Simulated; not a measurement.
# Ce3Hg, r2SCAN +U with spin-orbit coupling: a self-consistent calculation at fixed positions

Program: an electronic-structure code (development build), plane waves with its own PAW datasets. The cell is a known structure type with other elements put in, at an estimated volume. It was generated, and needn't be a real material.

## Input

Lengths are in Å, energies in eV and positions fractional. Keys for the starting density, mixing and convergence are left out.

```yaml
crystal:
  lattice:
    - [4.956677, 0.0, 0.0]
    - [0.0, 4.956677, 0.0]
    - [0.0, 0.0, 4.956677]
  atoms:
    - { symbol: Ce, position: [0.0, 0.5, 0.5] }
    - { symbol: Ce, position: [0.5, 0.0, 0.5] }
    - { symbol: Ce, position: [0.5, 0.5, 0.0] }
    - { symbol: Hg, position: [0.0, 0.0, 0.0] }
kpoints:
  mp_grid: { grid: [4, 4, 4], shift: [0.5, 0.5, 0.5] }
magnetization:
  noncollinear: true
  spin_orbit: true
scf:
  occupations: { method: cold, width: 0.0194 }
hamiltonian:
  pseudopotentials: { kind: paw_fr }
  xc: r2scan
  hubbard:
    projectors: all-electron-ortho-atomic
    sites: [{ species: Hg, l: d, u_eff: 2.39 }]
basis:
  ecutwfc: 500
```

## Result

- Free energy: -33528.0821 eV per cell, -8382.0205 eV per atom (its zero depends on the PAW datasets)
- Energy extrapolated to zero smearing: -33528.0805 eV per cell
- Valence electrons: 56
- k-points at the start of the run: 4
- Spin: spinor wavefunctions, with every site's spin moment under 0.01 μB

Electrons near each atom are the smooth valence density's integral over a sphere (radii in Å: Ce 1.40, Hg 1.40). The spheres may overlap, only waves up to 11 Å⁻¹ are summed, and the values aren't ionic charges.

| Atom | Electrons |
|---|---|
| Ce 1 | 9.36 |
| Ce 2 | 9.36 |
| Ce 3 | 9.36 |
| Hg 4 | 18.66 |

Eigenvalues of the Hubbard occupation matrices (spin and orbital together):

- Hg 4 5d: 0.98 0.98 0.99 0.99 0.99 0.99 0.99 0.99 0.99 0.99

Long-wave Fourier components of the smooth valence density, as its integral over the cell times exp(-iG·r), in electrons:

| h k l | d, Å | Re | Im |
|---|---|---|---|
| 0 0 1 | 4.957 | 8.53 | 0.00 |
| 0 1 0 | 4.957 | 8.53 | 0.00 |
| 1 0 0 | 4.957 | 8.53 | 0.00 |
| 0 1 1 | 3.505 | 8.46 | 0.00 |
| 0 1 -1 | 3.505 | 8.46 | 0.00 |
| 1 0 1 | 3.505 | 8.46 | 0.00 |
| 1 0 -1 | 3.505 | 8.46 | 0.00 |
| 1 1 0 | 3.505 | 8.46 | 0.00 |
| 1 -1 0 | 3.505 | 8.46 | 0.00 |
| 1 1 1 | 2.862 | 24.4 | 0.00 |
| 1 1 -1 | 2.862 | 24.4 | 0.00 |
| 1 -1 1 | 2.862 | 24.4 | 0.00 |
| 1 -1 -1 | 2.862 | 24.4 | 0.00 |
| 0 0 2 | 2.478 | 19.4 | 0.00 |

A later search on this cell and these settings reached a state 176 meV per atom lower, so the state above isn't the ground state. An open f shell has many self-consistent states, and a run often ends in a higher one.
